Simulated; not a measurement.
# Li2Ta2Ga6, PBE: a self-consistent calculation at fixed positions

Program: an electronic-structure code (development build), plane waves with its own PAW datasets. The cell is disordered. It was generated, and needn't be a real material.

## Input

Lengths are in Å, energies in eV and positions fractional. Keys for the starting density, mixing and convergence are left out.

```yaml
crystal:
  lattice:
    - [5.500211, -0.38972, 0.718227]
    - [-0.286776, 5.497375, -0.043095]
    - [0.952917, -0.478977, 5.752848]
  atoms:
    - { symbol: Li, position: [0.640312, 0.927297, 0.974788] }
    - { symbol: Li, position: [0.734204, 0.124691, 0.425105] }
    - { symbol: Ta, position: [0.110727, 0.640003, 0.451115] }
    - { symbol: Ta, position: [0.514383, 0.536283, 0.676827] }
    - { symbol: Ga, position: [0.284206, 0.129724, 0.433683] }
    - { symbol: Ga, position: [0.924283, 0.26852, 0.756699] }
    - { symbol: Ga, position: [0.101305, 0.279308, 0.095542] }
    - { symbol: Ga, position: [0.238663, 0.934232, 0.811282] }
    - { symbol: Ga, position: [0.918576, 0.655819, 0.07101] }
    - { symbol: Ga, position: [0.546407, 0.360448, 0.090399] }
kpoints:
  mp_grid: { grid: [4, 4, 3], shift: [0.5, 0.0, 0.0] }
magnetization:
  spin_polarized: false
scf:
  occupations: { method: fermi_dirac }
  lower_state_search: "off"
hamiltonian:
  pseudopotentials: { kind: paw }
  xc: pbe
basis:
  ecutwfc: 420
```

## Result

- Free energy: -42968.9455 eV per cell, -4296.8946 eV per atom (its zero depends on the PAW datasets)
- Energy extrapolated to zero smearing: -42968.8654 eV per cell
- Valence electrons: 110
- k-points at the start of the run: 24
- Spin: not polarised

Electrons near each atom are the smooth valence density's integral over a sphere (radii in Å: Li 1.40, Ta 1.40, Ga 1.40). The spheres may overlap, only waves up to 11 Å⁻¹ are summed, and the values aren't ionic charges.

| Atom | Electrons |
|---|---|
| Li 1 | 3.00 |
| Li 2 | 2.93 |
| Ta 3 | 11.03 |
| Ta 4 | 10.93 |
| Ga 5 | 12.37 |
| Ga 6 | 12.35 |
| Ga 7 | 12.44 |
| Ga 8 | 12.29 |
| Ga 9 | 12.23 |
| Ga 10 | 12.36 |

Long-wave Fourier components of the smooth valence density, as its integral over the cell times exp(-iG·r), in electrons:

| h k l | d, Å | Re | Im |
|---|---|---|---|
| 0 0 1 | 5.581 | 9.41 | 5.31 |
| 0 1 0 | 5.452 | -11.5 | -15.9 |
| 1 0 0 | 5.289 | 12.5 | -16.4 |
| 1 0 1 | 4.540 | 5.06 | 10.2 |
| 0 1 -1 | 4.034 | -2.24 | -9.85 |
| 1 -1 0 | 3.998 | 2.16 | -17.2 |
| 0 1 1 | 3.778 | -9.43 | 1.71 |
| 1 -1 1 | 3.752 | -3.78 | -8.36 |
| 1 1 0 | 3.622 | -1.36 | -12.2 |
| 1 0 -1 | 3.387 | 5.87 | 12.5 |
| 1 1 1 | 3.274 | 17.1 | 16.8 |
| 1 -1 -1 | 2.908 | 10.9 | 2.62 |
| 1 1 -1 | 2.847 | -21.4 | -19.4 |
| 1 0 2 | 2.823 | 14.1 | -1.10 |

This state isn't known to be the ground state.
